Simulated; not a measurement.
# Sc4Sn2Ni4, PBE: a self-consistent calculation at fixed positions

Program: an electronic-structure code (development build), plane waves with its own PAW datasets. The cell is strained, with displaced atoms. It was generated, and needn't be a real material.

## Input

Lengths are in Å, energies in eV and positions fractional. Keys for the starting density, mixing and convergence are left out.

```yaml
crystal:
  lattice:
    - [7.083777, -0.020584, -0.001025]
    - [-0.020584, 7.049286, 0.003687]
    - [-0.000489, 0.001757, 3.34566]
  atoms:
    - { symbol: Sc, position: [0.207256, 0.668291, 0.460501] }
    - { symbol: Sc, position: [0.345386, 0.186675, 0.518623] }
    - { symbol: Sc, position: [0.825092, 0.370086, 0.533113] }
    - { symbol: Sc, position: [0.695516, 0.84064, 0.496973] }
    - { symbol: Sn, position: [0.996863, 0.001522, 0.966608] }
    - { symbol: Sn, position: [0.502853, 0.52463, 0.03135] }
    - { symbol: Ni, position: [0.364122, 0.905312, 0.979755] }
    - { symbol: Ni, position: [0.08082, 0.365503, 0.960042] }
    - { symbol: Ni, position: [0.641069, 0.130724, 0.021128] }
    - { symbol: Ni, position: [0.882404, 0.617868, 0.956125] }
kpoints:
  mp_grid: { grid: [3, 3, 5], shift: [0.0, 0.5, 0.5] }
magnetization:
  spin_polarized: false
scf:
  occupations: { method: fermi_dirac }
  lower_state_search: "off"
hamiltonian:
  pseudopotentials: { kind: paw }
  xc: pbe
basis:
  ecutwfc: 420
```

## Result

- Free energy: -43955.5464 eV per cell, -4395.5546 eV per atom (its zero depends on the PAW datasets)
- Energy extrapolated to zero smearing: -43955.4608 eV per cell
- Valence electrons: 144
- k-points at the start of the run: 23
- Spin: not polarised

Electrons near each atom are the smooth valence density's integral over a sphere (radii in Å: Sc 1.40, Sn 1.40, Ni 1.38). The spheres may overlap, only waves up to 11 Å⁻¹ are summed, and the values aren't ionic charges.

| Atom | Electrons |
|---|---|
| Sc 1 | 9.65 |
| Sc 2 | 9.65 |
| Sc 3 | 9.97 |
| Sc 4 | 9.70 |
| Sn 5 | 12.43 |
| Sn 6 | 12.44 |
| Ni 7 | 17.76 |
| Ni 8 | 17.87 |
| Ni 9 | 17.74 |
| Ni 10 | 17.95 |

Long-wave Fourier components of the smooth valence density, as its integral over the cell times exp(-iG·r), in electrons:

| h k l | d, Å | Re | Im |
|---|---|---|---|
| 1 0 0 | 7.084 | 3.77 | 4.45 |
| 0 1 0 | 7.049 | -0.44 | -1.75 |
| 1 -1 0 | 5.011 | -21.3 | -2.30 |
| 1 1 0 | 4.982 | -16.9 | -5.54 |
| 2 0 0 | 3.542 | 4.15 | 6.68 |
| 0 2 0 | 3.525 | 9.98 | -1.62 |
| 0 0 1 | 3.346 | 46.4 | 7.96 |
| 2 -1 0 | 3.172 | 12.5 | 5.19 |
| 1 -2 0 | 3.163 | -16.3 | -5.34 |
| 2 1 0 | 3.157 | -27.4 | -8.23 |
| 1 2 0 | 3.148 | 15.4 | 8.17 |
| 1 0 -1 | 3.026 | 5.13 | -6.33 |
| 1 0 1 | 3.025 | 4.89 | 11.5 |
| 0 1 1 | 3.024 | 4.56 | -3.97 |

This state isn't known to be the ground state.
